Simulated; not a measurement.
# Bi2DyTe2, a composed functional: a self-consistent calculation at fixed positions

Program: an electronic-structure code (development build), plane waves with its own PAW datasets. The cell is a crystal's, with a point defect. It was generated, and needn't be a real material.

## Input

Lengths are in Å, energies in eV and positions fractional. Keys for the starting density, mixing and convergence are left out.

```yaml
crystal:
  lattice:
    - [4.302011, -0.01401, 0.005648]
    - [-0.01401, 4.323328, 0.00674]
    - [0.01195, 0.014261, 9.126682]
  atoms:
    - { symbol: Bi, position: [0.015261, 0.06378, 0.02874] }
    - { symbol: Bi, position: [0.424904, 0.493933, 0.982017] }
    - { symbol: Dy, position: [0.542068, 0.896785, 0.698924] }
    - { symbol: Te, position: [0.001584, 0.417974, 0.65559] }
    - { symbol: Te, position: [0.421958, 0.949869, 0.357228] }
kpoints:
  mp_grid: { grid: [4, 4, 2], shift: [0.5, 0.0, 0.5] }
magnetization:
  spin_polarized: false
scf:
  occupations: { method: fermi_dirac }
  lower_state_search: "off"
hamiltonian:
  pseudopotentials: { kind: paw }
  xc: { exchange: { rpw86: 0.15, slater: 0.85 }, correlation: pbe }
basis:
  ecutwfc: 420
```

## Result

- Free energy: -48103.7216 eV per cell, -9620.7443 eV per atom (its zero depends on the PAW datasets)
- Energy extrapolated to zero smearing: -48103.3061 eV per cell
- Valence electrons: 82
- k-points at the start of the run: 16
- Spin: not polarised

Electrons near each atom are the smooth valence density's integral over a sphere (radii in Å: Bi 1.40, Dy 1.40, Te 1.40). The spheres may overlap, only waves up to 11 Å⁻¹ are summed, and the values aren't ionic charges.

| Atom | Electrons |
|---|---|
| Bi 1 | 12.89 |
| Bi 2 | 12.97 |
| Dy 3 | 17.91 |
| Te 4 | 14.10 |
| Te 5 | 13.87 |

Long-wave Fourier components of the smooth valence density, as its integral over the cell times exp(-iG·r), in electrons:

| h k l | d, Å | Re | Im |
|---|---|---|---|
| 0 0 1 | 9.127 | 3.65 | 17.5 |
| 0 0 2 | 4.563 | 0.86 | -10.2 |
| 0 1 0 | 4.323 | 12.4 | 2.62 |
| 1 0 0 | 4.302 | -12.4 | -7.53 |
| 0 1 1 | 3.912 | -7.55 | -14.3 |
| 0 1 -1 | 3.902 | -4.05 | 2.18 |
| 1 0 1 | 3.895 | -2.10 | -2.33 |
| 1 0 -1 | 3.887 | 12.7 | -4.16 |
| 0 1 2 | 3.143 | -11.8 | -2.45 |
| 1 0 2 | 3.134 | 15.7 | -20.4 |
| 0 1 -2 | 3.134 | -4.32 | -14.5 |
| 1 0 -2 | 3.126 | 1.84 | 8.16 |
| 1 -1 0 | 3.059 | -10.4 | 19.0 |
| 0 0 3 | 3.042 | 42.6 | -10.9 |

This state isn't known to be the ground state.
